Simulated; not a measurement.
# Al2LuSn2, a composed functional: a self-consistent calculation at fixed positions

Program: an electronic-structure code (development build), plane waves with its own PAW datasets. The cell is a known structure type with other elements put in, at an estimated volume, with no exact symmetry. It was generated, and needn't be a real material.

## Input

Lengths are in Å, energies in eV and positions fractional. Keys for the starting density, mixing and convergence are left out.

```yaml
crystal:
  lattice:
    - [4.3394778, 0.01659589, 0.0042934]
    - [-2.15536704, 3.75110456, 0.00454384]
    - [0.00682673, 0.01228553, 6.94666446]
  atoms:
    - { symbol: Al, position: [0.360785, 0.660141, 0.65431] }
    - { symbol: Al, position: [0.726004, 0.377311, 0.357756] }
    - { symbol: Lu, position: [0.015509, 0.003611, 0.992633] }
    - { symbol: Sn, position: [0.324073, 0.689352, 0.263458] }
    - { symbol: Sn, position: [0.650789, 0.323512, 0.79217] }
kpoints:
  mp_grid: { grid: [5, 5, 3], shift: [0.0, 0.5, 0.5] }
magnetization:
  spin_polarized: false
scf:
  occupations: { method: fermi_dirac }
  lower_state_search: "off"
hamiltonian:
  pseudopotentials: { kind: paw }
  xc: { exchange: { slater: 0.11, rpbe: 0.89 }, correlation: pbe }
basis:
  ecutwfc: 420
```

## Result

- Free energy: -27798.5439 eV per cell, -5559.7088 eV per atom (its zero depends on the PAW datasets)
- Energy extrapolated to zero smearing: -27798.5060 eV per cell
- Valence electrons: 59
- k-points at the start of the run: 38
- Spin: not polarised

Electrons near each atom are the smooth valence density's integral over a sphere (radii in Å: Al 1.40, Lu 1.40, Sn 1.40). The spheres may overlap, only waves up to 11 Å⁻¹ are summed, and the values aren't ionic charges.

| Atom | Electrons |
|---|---|
| Al 1 | 2.07 |
| Al 2 | 2.16 |
| Lu 3 | 22.95 |
| Sn 4 | 12.61 |
| Sn 5 | 12.61 |

Long-wave Fourier components of the smooth valence density, as its integral over the cell times exp(-iG·r), in electrons:

| h k l | d, Å | Re | Im |
|---|---|---|---|
| 0 0 1 | 6.947 | 22.5 | 0.78 |
| 1 0 0 | 3.771 | 8.34 | -2.46 |
| 0 1 0 | 3.759 | 10.0 | 0.03 |
| 1 -1 0 | 3.746 | 7.34 | -2.64 |
| 0 0 2 | 3.473 | 0.94 | 8.00 |
| 1 0 1 | 3.319 | 3.48 | 0.18 |
| 0 1 1 | 3.311 | 32.8 | -2.80 |
| 1 0 -1 | 3.309 | 31.0 | 1.17 |
| 0 1 -1 | 3.301 | 2.78 | -3.63 |
| 1 -1 -1 | 3.297 | 4.53 | -6.85 |
| 1 -1 1 | 3.297 | 31.0 | -1.12 |
| 1 0 2 | 2.559 | 20.1 | -1.32 |
| 0 1 2 | 2.556 | 23.0 | -2.00 |
| 1 0 -2 | 2.550 | 23.8 | 0.84 |

This state isn't known to be the ground state.
